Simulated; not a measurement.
# TlZnF4, HSE06: a self-consistent calculation at fixed positions

Program: an electronic-structure code (development build), plane waves with its own PAW datasets. The cell is a known structure type with other elements put in, then strained and with its atoms displaced. It was generated, and needn't be a real material.

## Input

Lengths are in Å, energies in eV and positions fractional. Keys for the starting density, mixing and convergence are left out.

```yaml
crystal:
  lattice:
    - [3.579572, 0.010464, -0.083671]
    - [0.010464, 3.614434, 0.077684]
    - [-0.147226, 0.136692, 6.29168]
  atoms:
    - { symbol: Tl, position: [0.493683, 0.493902, 0.486521] }
    - { symbol: Zn, position: [0.000466, 0.985848, 0.999034] }
    - { symbol: F, position: [0.499988, 0.993248, 0.011072] }
    - { symbol: F, position: [0.989709, 0.503226, 0.997263] }
    - { symbol: F, position: [0.018822, 0.009358, 0.272113] }
    - { symbol: F, position: [0.982697, 0.987443, 0.735034] }
kpoints:
  mp_grid: { grid: [3, 3, 2], shift: [0, 0, 0] }
magnetization:
  spin_polarized: false
scf:
  occupations: { method: fermi_dirac }
hamiltonian:
  pseudopotentials: { kind: paw }
  xc: hse06
basis:
  ecutwfc: 420
```

## Result

The hybrid ran on the mesh above. Its free energy and density were then corrected to a 5×5×3 mesh, by adding the change that a PBE run showed between the two meshes.

- Free energy: -17995.9145 eV per cell, -2999.3191 eV per atom (its zero depends on the PAW datasets)
- Valence electrons: 53
- k-points at the start of the run: 10
- Spin: not polarised

Electrons near each atom are the smooth valence density's integral over a sphere (radii in Å: Tl 1.40, Zn 1.40, F 0.96). The spheres may overlap, only waves up to 11 Å⁻¹ are summed, and the values aren't ionic charges.

| Atom | Electrons |
|---|---|
| Tl 1 | 11.08 |
| Zn 2 | 14.60 |
| F 3 | 6.85 |
| F 4 | 6.85 |
| F 5 | 6.77 |
| F 6 | 6.80 |

Long-wave Fourier components of the smooth valence density, as its integral over the cell times exp(-iG·r), in electrons:

| h k l | d, Å | Re | Im |
|---|---|---|---|
| 0 0 1 | 6.282 | 11.7 | -1.16 |
| 0 1 0 | 3.612 | 12.7 | 0.98 |
| 1 0 0 | 3.577 | 12.6 | -0.01 |
| 0 1 1 | 3.192 | 13.6 | 1.59 |
| 1 0 -1 | 3.173 | 15.8 | -0.54 |
| 0 0 2 | 3.141 | 15.9 | 1.23 |
| 0 1 -1 | 3.074 | 14.8 | 1.18 |
| 1 0 1 | 3.047 | 12.8 | 1.80 |
| 1 1 0 | 2.551 | 13.0 | 0.71 |
| 1 -1 0 | 2.532 | 13.1 | -1.05 |
| 0 1 2 | 2.423 | -7.19 | -0.56 |
| 1 0 -2 | 2.417 | -7.48 | -0.33 |
| 1 -1 -1 | 2.402 | -8.25 | -0.73 |
| 1 1 -1 | 2.366 | -6.80 | -0.03 |

This state isn't known to be the ground state.
